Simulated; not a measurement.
# Nd2F2S2, LDA with spin-orbit coupling: a self-consistent calculation at fixed positions

Program: an electronic-structure code (development build), plane waves with its own PAW datasets. The cell matches entry 1525878 of the Crystallography Open Database, at 1.041 times its volume per atom.

## Input

Lengths are in Å, energies in eV and positions fractional. Keys for the starting density, mixing and convergence are left out.

```yaml
crystal:
  lattice:
    - [3.980952, 0.0, 0.0]
    - [0.0, 3.980952, 0.0]
    - [0.0, 0.0, 6.999048]
  atoms:
    - { symbol: Nd, position: [0.25, 0.25, 0.2303], spin: 3, spin_axis: [1.0, 0.0, 0.0] }
    - { symbol: Nd, position: [0.75, 0.75, 0.7697], spin: 3, spin_axis: [1.0, 0.0, 0.0] }
    - { symbol: F, position: [0.75, 0.25, 0.0] }
    - { symbol: F, position: [0.25, 0.75, 0.0] }
    - { symbol: S, position: [0.25, 0.25, 0.6478] }
    - { symbol: S, position: [0.75, 0.75, 0.3522] }
kpoints:
  mp_grid: { grid: [5, 5, 3], shift: [0.0, 0.0, 0.0] }
magnetization:
  noncollinear: true
  spin_orbit: true
scf:
  occupations: { method: fermi_dirac, width: 0.0994 }
hamiltonian:
  pseudopotentials: { kind: paw_fr }
  xc: lda
basis:
  ecutwfc: 420
```

## Result

- Free energy: -17640.2570 eV per cell, -2940.0428 eV per atom (its zero depends on the PAW datasets)
- Energy extrapolated to zero smearing: -17639.9626 eV per cell
- Valence electrons: 54
- k-points at the start of the run: 18
- Spin: spinor wavefunctions
- Total spin moment of the cell: about (5.9, 0.0, 0.0) μB

Electrons near each atom are the smooth valence density's integral over a sphere (radii in Å: Nd 1.40, F 0.96, S 1.32). The spheres may overlap, only waves up to 11 Å⁻¹ are summed, and the values aren't ionic charges. The spin moments are the program's own, under a smooth weight round each atom that overlaps its neighbours', so an atom can show some of a neighbour's spin and they needn't add up to the total.

| Atom | Electrons | Spin moment (x, y, z), μB |
|---|---|---|
| Nd 1 | 11.41 | 2.83, 0.00, 0.00 |
| Nd 2 | 11.41 | 2.83, 0.00, 0.00 |
| F 3 | 6.68 | 0.02, 0.00, 0.00 |
| F 4 | 6.68 | 0.02, 0.00, 0.00 |
| S 5 | 5.32 | -0.09, 0.00, 0.00 |
| S 6 | 5.32 | -0.09, 0.00, 0.00 |

Long-wave Fourier components of the smooth valence density, as its integral over the cell times exp(-iG·r), in electrons:

| h k l | d, Å | Re | Im |
|---|---|---|---|
| 0 0 1 | 6.999 | 10.0 | 0.00 |
| 0 0 2 | 3.499 | -5.25 | 0.00 |
| 0 1 1 | 3.460 | -9.89 | 0.00 |
| 0 1 -1 | 3.460 | 9.89 | 0.00 |
| 1 0 1 | 3.460 | -9.89 | 0.00 |
| 1 0 -1 | 3.460 | 9.89 | 0.00 |
| 1 1 0 | 2.815 | -6.22 | 0.00 |
| 1 -1 0 | 2.815 | 6.22 | 0.00 |
| 0 1 2 | 2.628 | -6.53 | 0.00 |
| 0 1 -2 | 2.628 | 6.53 | 0.00 |
| 1 0 2 | 2.628 | -6.53 | 0.00 |
| 1 0 -2 | 2.628 | 6.53 | 0.00 |
| 1 1 1 | 2.612 | 11.1 | 0.00 |
| 1 1 -1 | 2.612 | 11.1 | 0.00 |

This state isn't known to be the ground state. An open f shell has many self-consistent states, and a run often ends in a higher one.
